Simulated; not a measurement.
# Au4Pb2P4, r2SCAN: a self-consistent calculation at fixed positions

Program: an electronic-structure code (development build), plane waves with its own PAW datasets. The cell matches entry 1510454 of the Crystallography Open Database, at 1.048 times its volume per atom.

## Input

Lengths are in Å, energies in eV and positions fractional. Keys for the starting density, mixing and convergence are left out.

```yaml
crystal:
  lattice:
    - [3.287876, 0.0, 0.0]
    - [1.643938, -5.776184, 0.0]
    - [0.0, 0.0, -11.396833]
  atoms:
    - { symbol: Au, position: [0.22403, 0.55194, 0.75] }
    - { symbol: Au, position: [0.77597, 0.44806, 0.25] }
    - { symbol: Au, position: [0.0, 0.0, 0.0] }
    - { symbol: Au, position: [0.0, 0.0, 0.5] }
    - { symbol: Pb, position: [0.47665, 0.0467, 0.75] }
    - { symbol: Pb, position: [0.52335, 0.9533, 0.25] }
    - { symbol: P, position: [0.20138, 0.59724, 0.95605] }
    - { symbol: P, position: [0.79862, 0.40276, 0.45605] }
    - { symbol: P, position: [0.79862, 0.40276, 0.04395] }
    - { symbol: P, position: [0.20138, 0.59724, 0.54395] }
kpoints:
  mp_grid: { grid: [6, 3, 2], shift: [0.0, 0.5, 0.0] }
magnetization:
  spin_polarized: false
scf:
  occupations: { method: fermi_dirac }
  lower_state_search: "off"
hamiltonian:
  pseudopotentials: { kind: paw }
  xc: r2scan
basis:
  ecutwfc: 500
```

## Result

- Free energy: -79534.1210 eV per cell, -7953.4121 eV per atom (its zero depends on the PAW datasets)
- Energy extrapolated to zero smearing: -79534.0644 eV per cell
- Valence electrons: 124
- k-points at the start of the run: 20
- Spin: not polarised

Electrons near each atom are the smooth valence density's integral over a sphere (radii in Å: Au 1.40, Pb 1.40, P 1.39). The spheres may overlap, only waves up to 11 Å⁻¹ are summed, and the values aren't ionic charges.

| Atom | Electrons |
|---|---|
| Au 1 | 17.97 |
| Au 2 | 17.97 |
| Au 3 | 17.93 |
| Au 4 | 17.93 |
| Pb 5 | 11.93 |
| Pb 6 | 11.93 |
| P 7 | 4.93 |
| P 8 | 4.93 |
| P 9 | 4.93 |
| P 10 | 4.93 |

Long-wave Fourier components of the smooth valence density, as its integral over the cell times exp(-iG·r), in electrons:

| h k l | d, Å | Re | Im |
|---|---|---|---|
| 0 1 0 | 5.776 | 11.5 | 0.00 |
| 0 0 2 | 5.698 | -10.3 | 0.00 |
| 0 1 1 | 5.152 | -6.01 | 0.00 |
| 0 1 -1 | 5.152 | 6.01 | 0.00 |
| 0 1 2 | 4.057 | 30.0 | 0.00 |
| 0 1 -2 | 4.057 | 30.0 | 0.00 |
| 0 1 3 | 3.174 | 0.14 | 0.00 |
| 0 1 -3 | 3.174 | -0.14 | 0.00 |
| 1 0 0 | 3.162 | 15.3 | 0.00 |
| 1 1 0 | 3.162 | 15.3 | 0.00 |
| 1 0 1 | 3.047 | 27.5 | 0.00 |
| 1 0 -1 | 3.047 | -27.5 | 0.00 |
| 1 1 1 | 3.047 | -27.5 | 0.00 |
| 1 1 -1 | 3.047 | 27.5 | 0.00 |

This state isn't known to be the ground state.
